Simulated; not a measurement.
# P4I4Zr4, PBE: a self-consistent calculation at fixed positions

Program: an electronic-structure code (development build), plane waves with its own PAW datasets. The cell is a known structure type with other elements put in, at an estimated volume. It was generated, and needn't be a real material.

## Input

Lengths are in Å, energies in eV and positions fractional. Keys for the starting density, mixing and convergence are left out.

```yaml
crystal:
  lattice:
    - [7.686087, 0.0, 0.0]
    - [0.0, 4.11896, 0.0]
    - [0.0, 0.0, 9.20654]
  atoms:
    - { symbol: P, position: [0.765, 0.25, 0.613] }
    - { symbol: P, position: [0.735, 0.75, 0.113] }
    - { symbol: P, position: [0.265, 0.25, 0.887] }
    - { symbol: P, position: [0.235, 0.75, 0.387] }
    - { symbol: I, position: [0.126, 0.25, 0.544] }
    - { symbol: I, position: [0.374, 0.75, 0.044] }
    - { symbol: I, position: [0.626, 0.25, 0.956] }
    - { symbol: I, position: [0.874, 0.75, 0.456] }
    - { symbol: Zr, position: [0.035, 0.25, 0.173] }
    - { symbol: Zr, position: [0.465, 0.75, 0.673] }
    - { symbol: Zr, position: [0.535, 0.25, 0.327] }
    - { symbol: Zr, position: [0.965, 0.75, 0.827] }
kpoints:
  mp_grid: { grid: [3, 5, 2], shift: [0.0, 0.5, 0.5] }
magnetization:
  spin_polarized: false
scf:
  occupations: { method: fermi_dirac, width: 0.0174 }
  lower_state_search: "off"
hamiltonian:
  pseudopotentials: { kind: paw }
  xc: pbe
basis:
  ecutwfc: 420
```

## Result

- Free energy: -49800.1465 eV per cell, -4150.0122 eV per atom (its zero depends on the PAW datasets)
- Energy extrapolated to zero smearing: -49800.1380 eV per cell
- Valence electrons: 136
- k-points at the start of the run: 6
- Spin: not polarised

Electrons near each atom are the smooth valence density's integral over a sphere (radii in Å: P 1.39, I 1.40, Zr 1.40). The spheres may overlap, only waves up to 11 Å⁻¹ are summed, and the values aren't ionic charges.

| Atom | Electrons |
|---|---|
| P 1 | 4.42 |
| P 2 | 4.42 |
| P 3 | 4.42 |
| P 4 | 4.42 |
| I 5 | 15.16 |
| I 6 | 15.16 |
| I 7 | 15.16 |
| I 8 | 15.16 |
| Zr 9 | 9.67 |
| Zr 10 | 9.67 |
| Zr 11 | 9.67 |
| Zr 12 | 9.67 |

Long-wave Fourier components of the smooth valence density, as its integral over the cell times exp(-iG·r), in electrons:

| h k l | d, Å | Re | Im |
|---|---|---|---|
| 1 0 1 | 5.900 | -22.8 | 0.00 |
| 1 0 -1 | 5.900 | -22.8 | 0.00 |
| 0 0 2 | 4.603 | 27.7 | 0.00 |
| 1 0 2 | 3.949 | -12.7 | 0.00 |
| 1 0 -2 | 3.949 | 12.7 | 0.00 |
| 2 0 0 | 3.843 | 15.6 | 0.00 |
| 0 1 1 | 3.760 | -5.89 | 0.00 |
| 0 1 -1 | 3.760 | 5.89 | 0.00 |
| 2 0 1 | 3.546 | 1.12 | 0.00 |
| 2 0 -1 | 3.546 | -1.12 | 0.00 |
| 1 1 1 | 3.377 | 20.8 | 0.00 |
| 1 1 -1 | 3.377 | 20.8 | 0.00 |
| 1 -1 1 | 3.377 | -20.8 | 0.00 |
| 1 -1 -1 | 3.377 | -20.8 | 0.00 |

This state isn't known to be the ground state.
